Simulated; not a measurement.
# CNH2, HSE06: a self-consistent calculation at fixed positions

Program: an electronic-structure code (development build), plane waves with its own PAW datasets. The system is an isolated atom, molecule or cluster in a periodic box.

## Input

Lengths are in Å, energies in eV and positions fractional. Keys for the starting density, mixing and convergence are left out.

```yaml
crystal:
  lattice:
    - [10.910166, 0.0, 0.0]
    - [0.0, 10.6987, 0.0]
    - [0.0, 0.0, 9.998196]
  atoms:
    - { symbol: C, position: [0.498427809, 0.463804937, 0.493240383] }
    - { symbol: "N", position: [0.506289522, 0.579087554, 0.539774644], spin: 1.0 }
    - { symbol: H, position: [0.419259517, 0.422659277, 0.49830044] }
    - { symbol: H, position: [0.580740483, 0.420912446, 0.460225356] }
kpoints:
  mp_grid: { grid: [1, 1, 1], shift: [0, 0, 0] }
magnetization:
  spin_polarized: true
scf:
  occupations: { method: fermi_dirac }
hamiltonian:
  pseudopotentials: { kind: paw }
  xc: hse06
basis:
  ecutwfc: 420
```

## Result

- Free energy: -663.9774 eV per cell, -165.9943 eV per atom (its zero depends on the PAW datasets)
- Valence electrons: 11
- k-points at the start of the run: 1
- Spin: collinear
- Total spin moment of the cell: about 1.0 μB

Electrons near each atom are the smooth valence density's integral over a sphere (radii in Å: C 1.06, N 1.02, H 0.66). The spheres may overlap, only waves up to 11 Å⁻¹ are summed, and the values aren't ionic charges. The spin moments are the program's own, from other spheres that don't overlap.

| Atom | Electrons | Spin moment, μB |
|---|---|---|
| C 1 | 4.80 | -0.03 |
| N 2 | 4.82 | 0.46 |
| H 3 | 1.03 | 0.02 |
| H 4 | 0.90 | 0.03 |

Long-wave Fourier components of the smooth valence density, as its integral over the cell times exp(-iG·r), in electrons:

| h k l | d, Å | Re | Im |
|---|---|---|---|
| 1 0 0 | 10.910 | -10.4 | 0.17 |
| 0 1 0 | 10.699 | -9.63 | 0.77 |
| 0 0 1 | 9.998 | -10.3 | 0.87 |
| 1 1 0 | 7.639 | 8.99 | -0.96 |
| 1 -1 0 | 7.639 | 9.19 | 0.69 |
| 1 0 1 | 7.371 | 9.76 | -1.00 |
| 1 0 -1 | 7.371 | 9.70 | 0.72 |
| 0 1 1 | 7.305 | 8.31 | -1.38 |
| 0 1 -1 | 7.305 | 9.75 | 0.05 |
| 1 1 1 | 6.070 | -7.78 | 1.47 |
| 1 1 -1 | 6.070 | -9.09 | 0.19 |
| 1 -1 1 | 6.070 | -9.34 | 0.16 |
| 1 -1 -1 | 6.070 | -7.92 | -1.38 |
| 2 0 0 | 5.455 | 8.76 | -0.30 |

This state isn't known to be the ground state.
